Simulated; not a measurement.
# Cu2Yb2Ge2, PBE: a self-consistent calculation at fixed positions

Program: an electronic-structure code (development build), plane waves with its own PAW datasets. The cell matches entry 1535248 of the Crystallography Open Database, at 0.981 times its volume per atom.

## Input

Lengths are in Å, energies in eV and positions fractional. Keys for the starting density, mixing and convergence are left out.

```yaml
crystal:
  lattice:
    - [2.093302, 3.6257, 0.0]
    - [-2.093302, 3.6257, 0.0]
    - [0.0, 0.0, 6.9939]
  atoms:
    - { symbol: Cu, position: [0.3333, 0.3334, 0.7119] }
    - { symbol: Cu, position: [0.6666, 0.6667, 0.2119] }
    - { symbol: Yb, position: [0.0, 0.0, 0.0] }
    - { symbol: Yb, position: [0.0, 0.0, 0.5] }
    - { symbol: Ge, position: [0.3333, 0.3334, 0.2752] }
    - { symbol: Ge, position: [0.6666, 0.6667, 0.7752] }
kpoints:
  mp_grid: { grid: [5, 5, 3], shift: [0.0, 0.0, 0.5] }
magnetization:
  spin_polarized: false
scf:
  occupations: { method: cold, width: 0.0162 }
  lower_state_search: "off"
hamiltonian:
  pseudopotentials: { kind: paw }
  xc: pbe
basis:
  ecutwfc: 420
```

## Result

- Free energy: -49433.2141 eV per cell, -8238.8690 eV per atom (its zero depends on the PAW datasets)
- Energy extrapolated to zero smearing: -49433.2138 eV per cell
- Valence electrons: 114
- k-points at the start of the run: 24
- Spin: not polarised

Electrons near each atom are the smooth valence density's integral over a sphere (radii in Å: Cu 1.40, Yb 1.40, Ge 1.40). The spheres may overlap, only waves up to 11 Å⁻¹ are summed, and the values aren't ionic charges.

| Atom | Electrons |
|---|---|
| Cu 1 | 18.79 |
| Cu 2 | 18.79 |
| Yb 3 | 22.12 |
| Yb 4 | 22.12 |
| Ge 5 | 13.22 |
| Ge 6 | 13.22 |

Long-wave Fourier components of the smooth valence density, as its integral over the cell times exp(-iG·r), in electrons:

| h k l | d, Å | Re | Im |
|---|---|---|---|
| 0 1 0 | 3.626 | 9.85 | 0.01 |
| 1 0 0 | 3.626 | 9.85 | -0.01 |
| 1 1 0 | 3.626 | 9.86 | 0.00 |
| 0 0 2 | 3.497 | -11.8 | -7.72 |
| 0 1 1 | 3.219 | 8.01 | 8.96 |
| 0 1 -1 | 3.219 | -8.00 | 8.97 |
| 1 0 1 | 3.219 | 8.00 | 8.97 |
| 1 0 -1 | 3.219 | -8.01 | 8.96 |
| 1 1 1 | 3.219 | -8.01 | -8.97 |
| 1 1 -1 | 3.219 | 8.01 | -8.97 |
| 0 1 2 | 2.517 | 49.2 | 3.39 |
| 0 1 -2 | 2.517 | 49.2 | -3.41 |
| 1 0 2 | 2.517 | 49.2 | 3.41 |
| 1 0 -2 | 2.517 | 49.2 | -3.39 |

This state isn't known to be the ground state.
